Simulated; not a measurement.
# KPb4O8, BLYP: a self-consistent calculation at fixed positions

Program: an electronic-structure code (development build), plane waves with its own PAW datasets. The cell is a known structure type with other elements put in, at an estimated volume. It was generated, and needn't be a real material.

## Input

Lengths are in Å, energies in eV and positions fractional. Keys for the starting density, mixing and convergence are left out.

```yaml
crystal:
  lattice:
    - [0.0, 0.0, 3.581671]
    - [5.713888, -5.713888, 1.790835]
    - [5.713888, 5.713888, -1.790835]
  atoms:
    - { symbol: K, position: [0.5, 0.0, 0.0] }
    - { symbol: Pb, position: [0.1664, 0.18473, 0.51753] }
    - { symbol: Pb, position: [0.35113, 0.48247, 0.18472] }
    - { symbol: Pb, position: [0.8336, 0.81527, 0.48247] }
    - { symbol: Pb, position: [0.64887, 0.51753, 0.81528] }
    - { symbol: O, position: [0.5451, 0.2951, 0.3853] }
    - { symbol: O, position: [0.8402, 0.6147, 0.2951] }
    - { symbol: O, position: [0.4549, 0.7049, 0.6147] }
    - { symbol: O, position: [0.1598, 0.3853, 0.7049] }
    - { symbol: O, position: [0.7968, 0.0516, 0.6452] }
    - { symbol: O, position: [0.8484, 0.3548, 0.0516] }
    - { symbol: O, position: [0.2032, 0.9484, 0.3548] }
    - { symbol: O, position: [0.1516, 0.6452, 0.9484] }
kpoints:
  mp_grid: { grid: [5, 3, 3], shift: [0.0, 0.5, 0.5] }
magnetization:
  spin_polarized: false
scf:
  occupations: { method: gaussian, width: 0.2133 }
  lower_state_search: "off"
hamiltonian:
  pseudopotentials: { kind: paw }
  xc: blyp
basis:
  ecutwfc: 420
```

## Result

- Free energy: -53829.8274 eV per cell, -4140.7560 eV per atom (its zero depends on the PAW datasets)
- Energy extrapolated to zero smearing: -53829.8030 eV per cell
- Valence electrons: 113
- k-points at the start of the run: 23
- Spin: not polarised

Electrons near each atom are the smooth valence density's integral over a sphere (radii in Å: K 1.40, Pb 1.40, O 0.95). The spheres may overlap, only waves up to 11 Å⁻¹ are summed, and the values aren't ionic charges.

| Atom | Electrons |
|---|---|
| K 1 | 7.76 |
| Pb 2 | 11.94 |
| Pb 3 | 11.94 |
| Pb 4 | 11.94 |
| Pb 5 | 11.94 |
| O 6 | 5.58 |
| O 7 | 5.58 |
| O 8 | 5.58 |
| O 9 | 5.58 |
| O 10 | 5.53 |
| O 11 | 5.53 |
| O 12 | 5.53 |
| O 13 | 5.53 |

Long-wave Fourier components of the smooth valence density, as its integral over the cell times exp(-iG·r), in electrons:

| h k l | d, Å | Re | Im |
|---|---|---|---|
| 0 0 1 | 8.081 | -15.0 | 0.00 |
| 0 1 0 | 8.081 | -15.0 | 0.00 |
| 0 1 -1 | 5.714 | -18.9 | 0.00 |
| 0 1 1 | 5.714 | -18.9 | 0.00 |
| 0 0 2 | 4.040 | 9.99 | 0.00 |
| 0 2 0 | 4.040 | 9.99 | 0.00 |
| 0 1 2 | 3.614 | 16.2 | 0.00 |
| 0 2 1 | 3.614 | 29.7 | 0.00 |
| 0 2 -1 | 3.614 | 16.2 | 0.00 |
| 0 1 -2 | 3.614 | 29.7 | 0.00 |
| 1 0 0 | 3.418 | -2.78 | 0.00 |
| 1 0 -1 | 3.418 | -2.78 | 0.00 |
| 1 1 0 | 3.418 | -2.78 | 0.00 |
| 1 1 -1 | 3.418 | -2.78 | 0.00 |

This state isn't known to be the ground state.
